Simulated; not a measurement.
# K2Sm2S4, PBE +U: a self-consistent calculation at fixed positions

Program: an electronic-structure code (development build), plane waves with its own PAW datasets. The cell is strained, with displaced atoms. It was generated, and needn't be a real material.

## Input

Lengths are in Å, energies in eV and positions fractional. Keys for the starting density, mixing and convergence are left out.

```yaml
crystal:
  lattice:
    - [6.135934, 3.435968, -0.049499]
    - [-2.113536, 3.554136, -0.006695]
    - [-0.003811, -2.385324, 7.265299]
  atoms:
    - { symbol: K, position: [0.009025, 0.972941, 0.990964], spin: 0.0 }
    - { symbol: K, position: [0.474978, 0.541343, 0.991196], spin: 0.0 }
    - { symbol: Sm, position: [0.275467, 0.762965, 0.483867], spin: 5.0 }
    - { symbol: Sm, position: [0.749525, 0.280077, 0.490948], spin: 5.0 }
    - { symbol: S, position: [0.160138, 0.356767, 0.731903], spin: 0.0 }
    - { symbol: S, position: [0.606838, 0.868207, 0.69556], spin: 0.0 }
    - { symbol: S, position: [0.341082, 0.16809, 0.256448], spin: 0.0 }
    - { symbol: S, position: [0.889687, 0.654086, 0.286909], spin: 0.0 }
kpoints:
  mp_grid: { grid: [3, 5, 3], shift: [0.0, 0.0, 0.0] }
magnetization:
  spin_polarized: true
scf:
  occupations: { method: fermi_dirac }
hamiltonian:
  pseudopotentials: { kind: paw }
  xc: pbe
  hubbard:
    projectors: all-electron-ortho-atomic
    sites: [{ species: Sm, l: f, u_eff: 5.68 }]
basis:
  ecutwfc: 420
```

## Result

- Free energy: -23183.8582 eV per cell, -2897.9823 eV per atom (its zero depends on the PAW datasets)
- Energy extrapolated to zero smearing: -23183.8514 eV per cell
- Valence electrons: 74
- k-points at the start of the run: 23
- Spin: collinear
- Total spin moment of the cell: about 10.0 μB

Electrons near each atom are the smooth valence density's integral over a sphere (radii in Å: K 1.40, Sm 1.40, S 1.32). The spheres may overlap, only waves up to 11 Å⁻¹ are summed, and the values aren't ionic charges. The spin moments are the program's own, from other spheres that don't overlap.

| Atom | Electrons | Spin moment, μB |
|---|---|---|
| K 1 | 7.90 | 0.00 |
| K 2 | 7.92 | 0.00 |
| Sm 3 | 13.61 | 4.98 |
| Sm 4 | 13.49 | 5.07 |
| S 5 | 5.33 | -0.06 |
| S 6 | 5.43 | -0.06 |
| S 7 | 5.41 | -0.05 |
| S 8 | 5.36 | -0.07 |

Long-wave Fourier components of the smooth valence density, as its integral over the cell times exp(-iG·r), in electrons:

| h k l | d, Å | Re | Im |
|---|---|---|---|
| 0 0 1 | 7.253 | -15.9 | -1.49 |
| 1 0 0 | 6.924 | -2.21 | -3.84 |
| 1 0 -1 | 5.507 | 2.59 | -1.06 |
| 1 0 1 | 4.625 | 1.97 | -4.21 |
| 0 1 -1 | 3.979 | 0.67 | 0.91 |
| 0 1 0 | 3.972 | -1.12 | 2.46 |
| 0 0 2 | 3.627 | 18.6 | 3.31 |
| 1 -1 0 | 3.558 | -5.72 | 0.16 |
| 1 1 -1 | 3.484 | -6.06 | 4.92 |
| 1 0 -2 | 3.469 | -2.67 | -0.91 |
| 2 0 0 | 3.462 | -9.26 | 4.19 |
| 1 -1 1 | 3.417 | 17.0 | 2.64 |
| 2 0 -1 | 3.358 | 17.0 | -3.45 |
| 1 1 0 | 3.342 | 16.9 | -3.08 |

This state isn't known to be the ground state. An open f shell has many self-consistent states, and a run often ends in a higher one.
